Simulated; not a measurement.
# TlSc3Si, r2SCAN: a self-consistent calculation at fixed positions

Program: an electronic-structure code (development build), plane waves with its own PAW datasets. The cell is a known structure type with other elements put in, at an estimated volume. It was generated, and needn't be a real material.

## Input

Lengths are in Å, energies in eV and positions fractional. Keys for the starting density, mixing and convergence are left out.

```yaml
crystal:
  lattice:
    - [4.697694, 0.0, 0.0]
    - [0.0, 4.697694, 0.0]
    - [0.0, 0.0, 4.697694]
  atoms:
    - { symbol: Tl, position: [0.0, 0.0, 0.0] }
    - { symbol: Sc, position: [0.0, 0.5, 0.5] }
    - { symbol: Sc, position: [0.5, 0.0, 0.5] }
    - { symbol: Sc, position: [0.5, 0.5, 0.0] }
    - { symbol: Si, position: [0.5, 0.5, 0.5] }
kpoints:
  mp_grid: { grid: [4, 4, 4], shift: [0.5, 0.5, 0.5] }
magnetization:
  spin_polarized: false
scf:
  occupations: { method: gaussian, width: 0.019 }
  lower_state_search: "off"
hamiltonian:
  pseudopotentials: { kind: paw }
  xc: r2scan
basis:
  ecutwfc: 500
```

## Result

- Free energy: -18520.1158 eV per cell, -3704.0232 eV per atom (its zero depends on the PAW datasets)
- Energy extrapolated to zero smearing: -18520.1158 eV per cell
- Valence electrons: 50
- k-points at the start of the run: 4
- Spin: not polarised

Electrons near each atom are the smooth valence density's integral over a sphere (radii in Å: Tl 1.40, Sc 1.40, Si 1.40). The spheres may overlap, only waves up to 11 Å⁻¹ are summed, and the values aren't ionic charges.

| Atom | Electrons |
|---|---|
| Tl 1 | 11.40 |
| Sc 2 | 9.75 |
| Sc 3 | 9.75 |
| Sc 4 | 9.75 |
| Si 5 | 4.36 |

Long-wave Fourier components of the smooth valence density, as its integral over the cell times exp(-iG·r), in electrons:

| h k l | d, Å | Re | Im |
|---|---|---|---|
| 0 0 1 | 4.698 | -1.16 | 0.00 |
| 0 1 0 | 4.698 | -1.16 | 0.00 |
| 1 0 0 | 4.698 | -1.16 | 0.00 |
| 0 1 1 | 3.322 | 2.52 | 0.00 |
| 0 1 -1 | 3.322 | 2.52 | 0.00 |
| 1 0 1 | 3.322 | 2.52 | 0.00 |
| 1 0 -1 | 3.322 | 2.52 | 0.00 |
| 1 1 0 | 3.322 | 2.52 | 0.00 |
| 1 -1 0 | 3.322 | 2.52 | 0.00 |
| 1 1 1 | 2.712 | 22.5 | 0.00 |
| 1 1 -1 | 2.712 | 22.5 | 0.00 |
| 1 -1 1 | 2.712 | 22.5 | 0.00 |
| 1 -1 -1 | 2.712 | 22.5 | 0.00 |
| 0 0 2 | 2.349 | 20.2 | 0.00 |

This state isn't known to be the ground state.
